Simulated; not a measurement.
# SeNa2Ni2, PBE: a self-consistent calculation at fixed positions

Program: an electronic-structure code (development build), plane waves with its own PAW datasets. The cell is a crystal's, with a point defect. It was generated, and needn't be a real material.

## Input

Lengths are in Å, energies in eV and positions fractional. Keys for the starting density, mixing and convergence are left out.

```yaml
crystal:
  lattice:
    - [3.936828, -0.01128, 0.053811]
    - [-0.01128, 3.989097, -0.148405]
    - [0.089511, -0.246859, 6.652474]
  atoms:
    - { symbol: Se, position: [0.827845, 0.673242, 0.27183] }
    - { symbol: Na, position: [0.276124, 0.283437, 0.159118] }
    - { symbol: Na, position: [0.811676, 0.712678, 0.83559] }
    - { symbol: Ni, position: [0.734763, 0.220743, 0.45104] }
    - { symbol: Ni, position: [0.244218, 0.778693, 0.541841] }
kpoints:
  mp_grid: { grid: [5, 5, 3], shift: [0.0, 0.0, 0.0] }
magnetization:
  spin_polarized: false
scf:
  occupations: { method: fermi_dirac }
  lower_state_search: "off"
hamiltonian:
  pseudopotentials: { kind: paw }
  xc: pbe
basis:
  ecutwfc: 420
```

## Result

- Free energy: -20120.5053 eV per cell, -4024.1011 eV per atom (its zero depends on the PAW datasets)
- Energy extrapolated to zero smearing: -20120.4132 eV per cell
- Valence electrons: 70
- k-points at the start of the run: 38
- Spin: not polarised

Electrons near each atom are the smooth valence density's integral over a sphere (radii in Å: Se 1.40, Na 1.40, Ni 1.38). The spheres may overlap, only waves up to 11 Å⁻¹ are summed, and the values aren't ionic charges.

| Atom | Electrons |
|---|---|
| Se 1 | 15.24 |
| Na 2 | 8.48 |
| Na 3 | 8.34 |
| Ni 4 | 17.51 |
| Ni 5 | 17.22 |

Long-wave Fourier components of the smooth valence density, as its integral over the cell times exp(-iG·r), in electrons:

| h k l | d, Å | Re | Im |
|---|---|---|---|
| 0 0 1 | 6.637 | -25.8 | -15.1 |
| 0 1 0 | 3.981 | -3.63 | 11.2 |
| 1 0 0 | 3.936 | 6.60 | 10.5 |
| 0 1 -1 | 3.531 | 3.31 | -6.99 |
| 1 0 1 | 3.426 | 7.84 | -3.24 |
| 1 0 -1 | 3.346 | -6.15 | 0.16 |
| 0 0 2 | 3.318 | 6.40 | 3.90 |
| 0 1 1 | 3.307 | -15.0 | 3.38 |
| 1 -1 0 | 2.805 | -8.39 | -13.7 |
| 1 1 0 | 2.793 | 2.83 | 5.16 |
| 1 -1 1 | 2.652 | 25.7 | -4.82 |
| 0 1 -2 | 2.647 | 9.33 | -7.07 |
| 1 1 -1 | 2.605 | -31.3 | -8.70 |
| 1 0 2 | 2.571 | -32.0 | -5.86 |

This state isn't known to be the ground state.
